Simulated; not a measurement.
# Fe6Al4Ge6, r2SCAN: a self-consistent calculation at fixed positions

Program: an electronic-structure code (development build), plane waves with its own PAW datasets. The cell is a crystal's, with a point defect. It was generated, and needn't be a real material.

## Input

Lengths are in Å, energies in eV and positions fractional. Keys for the starting density, mixing and convergence are left out.

```yaml
crystal:
  lattice:
    - [4.728841, 0.018182, 0.101847]
    - [-1.229073, 6.214036, 0.009417]
    - [-1.94693, -1.88825, 6.794222]
  atoms:
    - { symbol: Fe, position: [0.039942, 0.292656, 0.411625] }
    - { symbol: Fe, position: [0.96562, 0.722115, 0.606658] }
    - { symbol: Fe, position: [0.100978, 0.311989, 0.043727] }
    - { symbol: Fe, position: [0.843533, 0.673407, 0.95239] }
    - { symbol: Al, position: [0.375827, 0.035175, 0.233827] }
    - { symbol: Fe, position: [0.619446, 0.966482, 0.783418] }
    - { symbol: Fe, position: [0.077481, 0.662953, 0.28575] }
    - { symbol: Al, position: [0.938159, 0.369881, 0.718844] }
    - { symbol: Al, position: [0.395417, 0.647822, 0.03862] }
    - { symbol: Al, position: [0.598817, 0.326061, 0.962436] }
    - { symbol: Ge, position: [0.303888, 0.050185, 0.535335] }
    - { symbol: Ge, position: [0.720323, 0.949382, 0.473518] }
    - { symbol: Ge, position: [0.545294, 0.40001, 0.354959] }
    - { symbol: Ge, position: [0.454458, 0.607218, 0.647103] }
    - { symbol: Ge, position: [0.827583, 0.030289, 0.127312] }
    - { symbol: Ge, position: [0.169505, 0.980642, 0.884138] }
kpoints:
  mp_grid: { grid: [4, 3, 3], shift: [0.0, 0.0, 0.0] }
magnetization:
  spin_polarized: false
scf:
  occupations: { method: tetrahedron }
  lower_state_search: "off"
hamiltonian:
  pseudopotentials: { kind: paw }
  xc: r2scan
basis:
  ecutwfc: 500
```

## Result

- Free energy: -54887.2590 eV per cell, -3430.4537 eV per atom (its zero depends on the PAW datasets)
- Valence electrons: 192
- k-points at the start of the run: 19
- Spin: not polarised

Electrons near each atom are the smooth valence density's integral over a sphere (radii in Å: Fe 1.40, Al 1.40, Ge 1.40). The spheres may overlap, only waves up to 11 Å⁻¹ are summed, and the values aren't ionic charges.

| Atom | Electrons |
|---|---|
| Fe 1 | 16.32 |
| Fe 2 | 16.39 |
| Fe 3 | 16.47 |
| Fe 4 | 16.37 |
| Al 5 | 3.09 |
| Fe 6 | 16.56 |
| Fe 7 | 15.73 |
| Al 8 | 2.42 |
| Al 9 | 2.56 |
| Al 10 | 2.72 |
| Ge 11 | 13.62 |
| Ge 12 | 13.56 |
| Ge 13 | 13.36 |
| Ge 14 | 13.47 |
| Ge 15 | 13.74 |
| Ge 16 | 13.71 |

Long-wave Fourier components of the smooth valence density, as its integral over the cell times exp(-iG·r), in electrons:

| h k l | d, Å | Re | Im |
|---|---|---|---|
| 0 0 1 | 6.845 | -14.0 | 1.90 |
| 0 1 0 | 6.005 | 15.0 | 12.8 |
| 0 1 -1 | 5.239 | 28.6 | -21.0 |
| 1 0 0 | 4.435 | 28.0 | 5.78 |
| 1 0 -1 | 4.358 | 18.9 | 25.0 |
| 1 -1 0 | 4.096 | 10.9 | 5.38 |
| 0 1 1 | 4.026 | -20.9 | 15.0 |
| 1 -1 -1 | 3.674 | -2.47 | -0.96 |
| 0 0 2 | 3.423 | 21.3 | 8.46 |
| 1 1 -1 | 3.396 | -16.8 | 3.67 |
| 0 1 -2 | 3.375 | -5.31 | -13.7 |
| 1 -1 1 | 3.374 | 13.7 | 7.67 |
| 1 0 1 | 3.302 | 13.0 | -12.8 |
| 1 0 -2 | 3.208 | 20.3 | -0.59 |

This state isn't known to be the ground state.
